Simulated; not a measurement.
# Hf4Si4Pb4, a composed functional: a self-consistent calculation at fixed positions

Program: an electronic-structure code (development build), plane waves with its own PAW datasets. The cell is a known structure type with other elements put in, at an estimated volume. It was generated, and needn't be a real material.

## Input

Lengths are in Å, energies in eV and positions fractional. Keys for the starting density, mixing and convergence are left out.

```yaml
crystal:
  lattice:
    - [7.272553, 0.0, 0.0]
    - [0.0, 4.28826, 0.0]
    - [0.0, 0.0, 8.373952]
  atoms:
    - { symbol: Hf, position: [0.0274, 0.25, 0.1815] }
    - { symbol: Hf, position: [0.4726, 0.75, 0.6815] }
    - { symbol: Hf, position: [0.5274, 0.25, 0.3185] }
    - { symbol: Hf, position: [0.9726, 0.75, 0.8185] }
    - { symbol: Si, position: [0.7645, 0.25, 0.6312] }
    - { symbol: Si, position: [0.7355, 0.75, 0.1312] }
    - { symbol: Si, position: [0.2645, 0.25, 0.8688] }
    - { symbol: Si, position: [0.2355, 0.75, 0.3688] }
    - { symbol: Pb, position: [0.1426, 0.25, 0.559] }
    - { symbol: Pb, position: [0.3574, 0.75, 0.059] }
    - { symbol: Pb, position: [0.6426, 0.25, 0.941] }
    - { symbol: Pb, position: [0.8574, 0.75, 0.441] }
kpoints:
  mp_grid: { grid: [3, 4, 2], shift: [0.5, 0.0, 0.0] }
magnetization:
  spin_polarized: false
scf:
  occupations: { method: methfessel_paxton, width: 0.0275 }
  lower_state_search: "off"
hamiltonian:
  pseudopotentials: { kind: paw }
  xc: { exchange: pbe, correlation: pbe }
basis:
  ecutwfc: 420
```

## Result

- Free energy: -113049.7445 eV per cell, -9420.8120 eV per atom (its zero depends on the PAW datasets)
- Energy extrapolated to zero smearing: -113049.7446 eV per cell
- Valence electrons: 176
- k-points at the start of the run: 12
- Spin: not polarised

Electrons near each atom are the smooth valence density's integral over a sphere (radii in Å: Hf 1.40, Si 1.40, Pb 1.40). The spheres may overlap, only waves up to 11 Å⁻¹ are summed, and the values aren't ionic charges.

| Atom | Electrons |
|---|---|
| Hf 1 | 23.73 |
| Hf 2 | 23.73 |
| Hf 3 | 23.73 |
| Hf 4 | 23.73 |
| Si 5 | 3.32 |
| Si 6 | 3.32 |
| Si 7 | 3.32 |
| Si 8 | 3.32 |
| Pb 9 | 12.24 |
| Pb 10 | 12.24 |
| Pb 11 | 12.24 |
| Pb 12 | 12.24 |

Long-wave Fourier components of the smooth valence density, as its integral over the cell times exp(-iG·r), in electrons:

| h k l | d, Å | Re | Im |
|---|---|---|---|
| 1 0 1 | 5.491 | 10.1 | 0.00 |
| 1 0 -1 | 5.491 | 10.1 | 0.00 |
| 0 0 2 | 4.187 | -25.4 | 0.00 |
| 0 1 1 | 3.817 | -53.2 | 0.00 |
| 0 1 -1 | 3.817 | 53.2 | 0.00 |
| 2 0 0 | 3.636 | 58.4 | 0.00 |
| 1 0 2 | 3.629 | -22.2 | 0.00 |
| 1 0 -2 | 3.629 | 22.2 | 0.00 |
| 1 1 1 | 3.380 | 15.2 | 0.00 |
| 1 1 -1 | 3.380 | 15.2 | 0.00 |
| 1 -1 1 | 3.380 | -15.2 | 0.00 |
| 1 -1 -1 | 3.380 | -15.2 | 0.00 |
| 2 0 1 | 3.335 | -11.7 | 0.00 |
| 2 0 -1 | 3.335 | 11.7 | 0.00 |

This state isn't known to be the ground state.
